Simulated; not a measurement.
# Li6NCd3, a composed functional: a self-consistent calculation at fixed positions

Program: an electronic-structure code (development build), plane waves with its own PAW datasets. The cell is disordered. It was generated, and needn't be a real material.

## Input

Lengths are in Å, energies in eV and positions fractional. Keys for the starting density, mixing and convergence are left out.

```yaml
crystal:
  lattice:
    - [5.079912, -0.040052, -0.130778]
    - [-1.137993, 5.223151, -0.445721]
    - [-0.088989, 0.356765, 6.144102]
  atoms:
    - { symbol: Li, position: [0.869273, 0.230667, 0.841831] }
    - { symbol: Li, position: [0.440868, 0.87407, 0.42881] }
    - { symbol: Li, position: [0.680533, 0.856742, 0.077854] }
    - { symbol: Li, position: [0.800129, 0.767257, 0.683592] }
    - { symbol: Li, position: [0.553093, 0.356271, 0.469445] }
    - { symbol: Li, position: [0.291761, 0.907638, 0.817556] }
    - { symbol: "N", position: [0.796697, 0.510995, 0.197126] }
    - { symbol: Cd, position: [0.076211, 0.462278, 0.494524] }
    - { symbol: Cd, position: [0.170596, 0.130445, 0.177749] }
    - { symbol: Cd, position: [0.399091, 0.446673, 0.862806] }
kpoints:
  mp_grid: { grid: [4, 4, 3], shift: [0.5, 0.5, 0.0] }
magnetization:
  spin_polarized: false
scf:
  occupations: { method: fermi_dirac, width: 0.0843 }
  lower_state_search: "off"
hamiltonian:
  pseudopotentials: { kind: paw }
  xc: { exchange: r2scan, correlation: pbe }
basis:
  ecutwfc: 500
```

## Result

- Free energy: -26415.7728 eV per cell, -2641.5773 eV per atom (its zero depends on the PAW datasets)
- Energy extrapolated to zero smearing: -26415.7408 eV per cell
- Valence electrons: 83
- k-points at the start of the run: 24
- Spin: not polarised

Electrons near each atom are the smooth valence density's integral over a sphere (radii in Å: Li 1.40, N 1.02, Cd 1.40). The spheres may overlap, only waves up to 11 Å⁻¹ are summed, and the values aren't ionic charges.

| Atom | Electrons |
|---|---|
| Li 1 | 2.81 |
| Li 2 | 2.66 |
| Li 3 | 2.79 |
| Li 4 | 2.73 |
| Li 5 | 3.01 |
| Li 6 | 2.78 |
| N 7 | 4.45 |
| Cd 8 | 18.89 |
| Cd 9 | 18.83 |
| Cd 10 | 18.83 |

Long-wave Fourier components of the smooth valence density, as its integral over the cell times exp(-iG·r), in electrons:

| h k l | d, Å | Re | Im |
|---|---|---|---|
| 0 0 1 | 6.147 | 2.05 | -3.47 |
| 0 1 0 | 5.233 | -21.6 | -19.1 |
| 1 0 0 | 4.955 | 7.15 | -24.9 |
| 1 -1 0 | 4.070 | 16.5 | 7.40 |
| 0 1 -1 | 4.051 | 17.4 | 11.2 |
| 1 0 -1 | 3.949 | -12.6 | 12.4 |
| 0 1 1 | 3.921 | 4.53 | -19.5 |
| 1 0 1 | 3.772 | -17.2 | -17.3 |
| 1 -1 -1 | 3.413 | 34.4 | -4.95 |
| 1 -1 1 | 3.374 | 16.7 | -7.81 |
| 1 1 0 | 3.259 | -12.1 | -4.30 |
| 0 0 2 | 3.073 | 1.03 | 3.79 |
| 1 1 -1 | 2.943 | 35.7 | -15.4 |
| 1 1 1 | 2.820 | -6.02 | 8.38 |

This state isn't known to be the ground state.
